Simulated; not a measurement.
# Li2AuCu, r2SCAN: a self-consistent calculation at fixed positions

Program: an electronic-structure code (development build), plane waves with its own PAW datasets. The cell is a known structure type with other elements put in, then strained and with its atoms displaced. It was generated, and needn't be a real material.

## Input

Lengths are in Å, energies in eV and positions fractional. Keys for the starting density, mixing and convergence are left out.

```yaml
crystal:
  lattice:
    - [-0.014492, 3.048644, 3.048723]
    - [2.984666, 0.016147, 3.018084]
    - [2.971166, 3.004506, 0.029647]
  atoms:
    - { symbol: Li, position: [0.269819, 0.256342, 0.249791] }
    - { symbol: Au, position: [0.751951, 0.734329, 0.762052] }
    - { symbol: Li, position: [0.556614, 0.499867, 0.448621] }
    - { symbol: Cu, position: [0.981181, 0.017939, 0.025362] }
kpoints:
  mp_grid: { grid: [5, 5, 5], shift: [0.0, 0.5, 0.5] }
magnetization:
  spin_polarized: false
scf:
  occupations: { method: fermi_dirac }
  lower_state_search: "off"
hamiltonian:
  pseudopotentials: { kind: paw }
  xc: r2scan
basis:
  ecutwfc: 500
```

## Result

- Free energy: -20206.0748 eV per cell, -5051.5187 eV per atom (its zero depends on the PAW datasets)
- Energy extrapolated to zero smearing: -20206.0554 eV per cell
- Valence electrons: 44
- k-points at the start of the run: 63
- Spin: not polarised

Electrons near each atom are the smooth valence density's integral over a sphere (radii in Å: Li 1.40, Au 1.40, Cu 1.40). The spheres may overlap, only waves up to 11 Å⁻¹ are summed, and the values aren't ionic charges.

| Atom | Electrons |
|---|---|
| Li 1 | 2.89 |
| Au 2 | 18.03 |
| Li 3 | 3.11 |
| Cu 4 | 18.68 |

Long-wave Fourier components of the smooth valence density, as its integral over the cell times exp(-iG·r), in electrons:

| h k l | d, Å | Re | Im |
|---|---|---|---|
| 1 0 0 | 3.507 | 13.4 | 13.8 |
| 1 1 1 | 3.484 | 13.8 | -13.5 |
| 0 1 0 | 3.460 | 12.0 | 9.31 |
| 0 0 1 | 3.439 | 14.3 | 7.92 |
| 1 1 0 | 3.018 | 2.82 | -1.29 |
| 1 0 1 | 3.018 | 2.91 | 0.61 |
| 0 1 1 | 2.985 | 2.27 | -3.52 |
| 2 1 1 | 2.156 | 22.8 | -1.46 |
| 1 -1 0 | 2.132 | 22.3 | 1.21 |
| 1 0 -1 | 2.123 | 21.8 | 2.61 |
| 1 2 1 | 2.122 | 22.2 | -2.66 |
| 0 1 -1 | 2.113 | 22.4 | 1.34 |
| 1 1 2 | 2.112 | 21.9 | -3.97 |
| 2 0 1 | 1.833 | 8.98 | -3.21 |

This state isn't known to be the ground state.
